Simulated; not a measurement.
# S4GeHgCu2, r2SCAN: a self-consistent calculation at fixed positions

Program: an electronic-structure code (development build), plane waves with its own PAW datasets. The cell is strained, with displaced atoms. It was generated, and needn't be a real material.

## Input

Lengths are in Å, energies in eV and positions fractional. Keys for the starting density, mixing and convergence are left out.

```yaml
crystal:
  lattice:
    - [0.09136, 5.561135, -0.018566]
    - [5.531471, 0.09136, -0.060465]
    - [2.869499, 2.844082, -5.234423]
  atoms:
    - { symbol: S, position: [0.405464, 0.396697, 0.723484] }
    - { symbol: S, position: [0.589263, 0.114196, 0.251579] }
    - { symbol: S, position: [0.878172, 0.886239, 0.714624] }
    - { symbol: S, position: [0.126979, 0.569213, 0.295556] }
    - { symbol: Ge, position: [0.483606, 0.489445, 0.986801] }
    - { symbol: Hg, position: [0.029439, 0.040765, 0.984049] }
    - { symbol: Cu, position: [0.745656, 0.231094, 0.500746] }
    - { symbol: Cu, position: [0.272803, 0.764733, 0.481757] }
kpoints:
  mp_grid: { grid: [4, 4, 4], shift: [0.5, 0.0, 0.5] }
magnetization:
  spin_polarized: false
scf:
  occupations: { method: fermi_dirac, width: 0.0414 }
  lower_state_search: "off"
hamiltonian:
  pseudopotentials: { kind: paw }
  xc: r2scan
basis:
  ecutwfc: 500
```

## Result

- Free energy: -35018.5984 eV per cell, -4377.3248 eV per atom (its zero depends on the PAW datasets)
- Energy extrapolated to zero smearing: -35018.5984 eV per cell
- Valence electrons: 96
- k-points at the start of the run: 32
- Spin: not polarised

Electrons near each atom are the smooth valence density's integral over a sphere (radii in Å: S 1.32, Ge 1.40, Hg 1.40, Cu 1.40). The spheres may overlap, only waves up to 11 Å⁻¹ are summed, and the values aren't ionic charges.

| Atom | Electrons |
|---|---|
| S 1 | 5.60 |
| S 2 | 5.57 |
| S 3 | 5.41 |
| S 4 | 5.37 |
| Ge 5 | 13.06 |
| Hg 6 | 18.70 |
| Cu 7 | 18.85 |
| Cu 8 | 18.95 |

Long-wave Fourier components of the smooth valence density, as the integral over the cell of the density times exp(-iG·r), in electrons:

| h k l | d, Å | Re | Im |
|---|---|---|---|
| 0 0 1 | 5.194 | -8.75 | 0.76 |
| 0 1 1 | 4.925 | 2.70 | -4.75 |
| 1 0 1 | 4.914 | 3.51 | -2.64 |
| 1 0 0 | 4.888 | 0.49 | -4.24 |
| 0 1 0 | 4.836 | 6.93 | -5.63 |
| 1 1 1 | 3.986 | -7.45 | -1.28 |
| 1 -1 0 | 3.857 | -6.23 | 4.44 |
| 1 1 2 | 3.193 | 53.0 | -9.18 |
| 1 1 0 | 3.131 | 49.9 | 5.60 |
| 1 -1 -1 | 3.113 | 51.1 | -15.5 |
| 1 -1 1 | 3.080 | 51.8 | 13.0 |
| 0 1 2 | 2.964 | 2.70 | -3.58 |
| 1 0 2 | 2.947 | 6.46 | -1.51 |
| 1 0 -1 | 2.931 | 6.71 | -3.94 |

This state isn't known to be the ground state.
